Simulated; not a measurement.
# Cd4Os4Sb4, a composed functional: a self-consistent calculation at fixed positions

Program: an electronic-structure code (development build), plane waves with its own PAW datasets. The cell is a known structure type with other elements put in, then strained and with its atoms displaced. It was generated, and needn't be a real material.

## Input

Lengths are in Å, energies in eV and positions fractional. Keys for the starting density, mixing and convergence are left out.

```yaml
crystal:
  lattice:
    - [7.749829, 0.144877, 0.109472]
    - [0.086551, 4.657842, 0.101594]
    - [0.113984, 0.177066, 8.177603]
  atoms:
    - { symbol: Cd, position: [0.828646, 0.751436, 0.409266] }
    - { symbol: Cd, position: [0.650299, 0.23184, 0.890294] }
    - { symbol: Cd, position: [0.340365, 0.762753, 0.088967] }
    - { symbol: Cd, position: [0.15924, 0.2806, 0.597357] }
    - { symbol: Os, position: [0.48638, 0.75576, 0.695774] }
    - { symbol: Os, position: [0.008612, 0.223913, 0.186017] }
    - { symbol: Os, position: [0.993467, 0.739994, 0.829104] }
    - { symbol: Os, position: [0.493938, 0.241755, 0.340488] }
    - { symbol: Sb, position: [0.666627, 0.713206, 0.100028] }
    - { symbol: Sb, position: [0.789892, 0.256292, 0.591317] }
    - { symbol: Sb, position: [0.1837, 0.752285, 0.410305] }
    - { symbol: Sb, position: [0.281492, 0.225415, 0.904086] }
kpoints:
  mp_grid: { grid: [3, 4, 3], shift: [0.0, 0.5, 0.5] }
magnetization:
  spin_polarized: false
scf:
  occupations: { method: gaussian, width: 0.0538 }
  lower_state_search: "off"
hamiltonian:
  pseudopotentials: { kind: paw }
  xc: { exchange: r2scan, correlation: pbe }
basis:
  ecutwfc: 500
```

## Result

- Free energy: -104626.1789 eV per cell, -8718.8482 eV per atom (its zero depends on the PAW datasets)
- Energy extrapolated to zero smearing: -104626.1700 eV per cell
- Valence electrons: 204
- k-points at the start of the run: 18
- Spin: not polarised

Electrons near each atom are the smooth valence density's integral over a sphere (radii in Å: Cd 1.40, Os 1.40, Sb 1.40). The spheres may overlap, only waves up to 11 Å⁻¹ are summed, and the values aren't ionic charges.

| Atom | Electrons |
|---|---|
| Cd 1 | 18.77 |
| Cd 2 | 18.77 |
| Cd 3 | 18.85 |
| Cd 4 | 18.80 |
| Os 5 | 14.29 |
| Os 6 | 14.27 |
| Os 7 | 14.26 |
| Os 8 | 14.27 |
| Sb 9 | 13.08 |
| Sb 10 | 13.09 |
| Sb 11 | 13.06 |
| Sb 12 | 13.08 |

Long-wave Fourier components of the smooth valence density, as its integral over the cell times exp(-iG·r), in electrons:

| h k l | d, Å | Re | Im |
|---|---|---|---|
| 0 0 1 | 8.170 | -1.56 | 3.32 |
| 1 0 0 | 7.744 | -2.61 | -2.71 |
| 1 0 1 | 5.697 | -21.2 | -4.90 |
| 1 0 -1 | 5.546 | -21.2 | -2.49 |
| 0 1 0 | 4.652 | 1.39 | 0.36 |
| 0 1 1 | 4.119 | 22.9 | 1.98 |
| 0 0 2 | 4.085 | 9.99 | 5.13 |
| 1 1 0 | 4.053 | -3.04 | -2.93 |
| 0 1 -1 | 3.970 | -14.1 | 5.39 |
| 1 -1 0 | 3.925 | -1.50 | -0.01 |
| 2 0 0 | 3.872 | -12.9 | -7.22 |
| 1 1 1 | 3.708 | 6.07 | -11.1 |
| 1 0 2 | 3.654 | -12.5 | -1.63 |
| 1 0 -2 | 3.574 | 13.6 | -1.84 |

This state isn't known to be the ground state.
